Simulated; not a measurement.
# Ba4Sb4Zn2, a composed functional: a self-consistent calculation at fixed positions

Program: an electronic-structure code (development build), plane waves with its own PAW datasets. The cell is strained, with displaced atoms. It was generated, and needn't be a real material.

## Input

Lengths are in Å, energies in eV and positions fractional. Keys for the starting density, mixing and convergence are left out.

```yaml
crystal:
  lattice:
    - [-0.010348, -0.008907, 7.007827]
    - [7.115292, -3.608397, 3.498009]
    - [7.129266, 3.615522, -3.519023]
  atoms:
    - { symbol: Ba, position: [0.286393, 0.073858, 0.656255] }
    - { symbol: Ba, position: [0.696933, 0.938047, 0.330859] }
    - { symbol: Ba, position: [0.197785, 0.666114, 0.049074] }
    - { symbol: Ba, position: [0.79679, 0.338972, 0.934116] }
    - { symbol: Sb, position: [0.294439, 0.822432, 0.407001] }
    - { symbol: Sb, position: [0.711359, 0.174167, 0.595533] }
    - { symbol: Sb, position: [0.199523, 0.414359, 0.815082] }
    - { symbol: Sb, position: [0.79406, 0.59744, 0.183077] }
    - { symbol: Zn, position: [0.243405, 0.510673, 0.494607] }
    - { symbol: Zn, position: [0.743703, 0.506435, 0.501036] }
kpoints:
  mp_grid: { grid: [2, 2, 2], shift: [0, 0, 0] }
magnetization:
  spin_polarized: false
scf:
  occupations: { method: cold, width: 0.0647 }
hamiltonian:
  pseudopotentials: { kind: paw }
  xc:
    exchange: pbe
    correlation: pbe
    exx: { coeff: 0.368, omega: 0.28 }
basis:
  ecutwfc: 420
```

## Result

The hybrid ran on the mesh above. Its free energy and density were then corrected to a 4×3×3 mesh, by adding the change that a PBE run showed between the two meshes.

- Free energy: -56437.9256 eV per cell, -5643.7926 eV per atom (its zero depends on the PAW datasets)
- Valence electrons: 124
- k-points at the start of the run: 8
- Spin: not polarised

Electrons near each atom are the smooth valence density's integral over a sphere (radii in Å: Ba 1.40, Sb 1.40, Zn 1.40). The spheres may overlap, only waves up to 11 Å⁻¹ are summed, and the values aren't ionic charges.

| Atom | Electrons |
|---|---|
| Ba 1 | 7.33 |
| Ba 2 | 7.33 |
| Ba 3 | 7.33 |
| Ba 4 | 7.32 |
| Sb 5 | 13.19 |
| Sb 6 | 13.17 |
| Sb 7 | 13.19 |
| Sb 8 | 13.18 |
| Zn 9 | 11.12 |
| Zn 10 | 11.13 |

Long-wave Fourier components of the smooth valence density, as its integral over the cell times exp(-iG·r), in electrons:

| h k l | d, Å | Re | Im |
|---|---|---|---|
| 0 1 1 | 7.122 | 25.3 | -1.11 |
| 0 0 1 | 6.439 | -27.0 | 0.38 |
| 0 1 0 | 6.434 | -26.2 | 1.73 |
| 1 0 -1 | 6.295 | -0.47 | -0.94 |
| 1 1 0 | 6.281 | -0.12 | 0.06 |
| 1 1 -1 | 5.033 | 0.58 | -0.27 |
| 1 0 0 | 5.021 | 1.24 | 0.15 |
| 1 0 -2 | 4.116 | -23.6 | -1.25 |
| 1 -1 -1 | 4.106 | 22.4 | 0.42 |
| 1 2 0 | 4.105 | 22.3 | -0.72 |
| 1 1 1 | 4.101 | -22.2 | 1.66 |
| 0 1 2 | 3.968 | -18.3 | -0.14 |
| 0 2 1 | 3.965 | -17.4 | 2.82 |
| 1 -1 -2 | 3.936 | -0.91 | 1.44 |

This state isn't known to be the ground state.
